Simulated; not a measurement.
# CoSc3C4, PBEsol with spin-orbit coupling: a self-consistent calculation at fixed positions

Program: an electronic-structure code (development build), plane waves with its own PAW datasets. The cell matches entry 4109719 of the Crystallography Open Database, at 1.040 times its volume per atom.

## Input

Lengths are in Å, energies in eV and positions fractional. Keys for the starting density, mixing and convergence are left out.

```yaml
crystal:
  lattice:
    - [-1.71912298, 2.21315237, 6.07156647]
    - [1.71912298, -2.21315237, 6.07156647]
    - [1.71912298, 2.21315237, -6.07156647]
  atoms:
    - { symbol: Co, position: [0.0, 0.5, 0.5], spin: 3, spin_axis: [0.25708, 0.33096, -0.90795] }
    - { symbol: Sc, position: [0.5, 0.0, 0.5] }
    - { symbol: Sc, position: [0.81196, 0.81196, 0.0] }
    - { symbol: Sc, position: [0.18804, 0.18804, 0.0] }
    - { symbol: C, position: [0.4584, 0.6248, 0.8336] }
    - { symbol: C, position: [0.7912, 0.6248, 0.1664] }
    - { symbol: C, position: [0.5416, 0.3752, 0.1664] }
    - { symbol: C, position: [0.2088, 0.3752, 0.8336] }
kpoints:
  mp_grid: { grid: [4, 5, 7], shift: [0.0, 0.0, 0.0] }
magnetization:
  noncollinear: true
  spin_orbit: true
scf:
  occupations: { method: fermi_dirac }
hamiltonian:
  pseudopotentials: { kind: paw_fr }
  xc: pbesol
basis:
  ecutwfc: 420
```

## Result

- Free energy: -12418.3330 eV per cell, -1552.2916 eV per atom (its zero depends on the PAW datasets)
- Energy extrapolated to zero smearing: -12418.2811 eV per cell
- Valence electrons: 66
- k-points at the start of the run: 71
- Spin: spinor wavefunctions, with every site's spin moment under 0.01 μB

Electrons near each atom are the smooth valence density's integral over a sphere (radii in Å: Co 1.39, Sc 1.40, C 1.06). The spheres may overlap, only waves up to 11 Å⁻¹ are summed, and the values aren't ionic charges.

| Atom | Electrons |
|---|---|
| Co 1 | 17.07 |
| Sc 2 | 9.91 |
| Sc 3 | 9.81 |
| Sc 4 | 9.81 |
| C 5 | 4.02 |
| C 6 | 4.02 |
| C 7 | 4.02 |
| C 8 | 4.02 |

Long-wave Fourier components of the smooth valence density, as its integral over the cell times exp(-iG·r), in electrons:

| h k l | d, Å | Re | Im |
|---|---|---|---|
| 1 1 -1 | 6.072 | 11.8 | 0.00 |
| 0 1 -1 | 4.159 | 8.27 | 0.00 |
| 1 0 0 | 4.159 | 8.27 | 0.00 |
| 0 1 0 | 3.308 | -8.40 | 0.00 |
| 1 0 -1 | 3.308 | -8.40 | 0.00 |
| 2 2 -2 | 3.036 | 9.82 | 0.00 |
| 1 2 -2 | 2.987 | -2.15 | 0.00 |
| 2 1 -1 | 2.987 | -2.15 | 0.00 |
| 0 0 1 | 2.715 | -1.89 | 0.00 |
| 1 -1 0 | 2.715 | -1.89 | 0.00 |
| 2 1 -2 | 2.620 | -10.6 | 0.00 |
| 1 2 -1 | 2.620 | -10.6 | 0.00 |
| 2 0 -1 | 2.479 | -24.1 | 0.00 |
| 0 2 -1 | 2.479 | -24.1 | 0.00 |

This state isn't known to be the ground state.
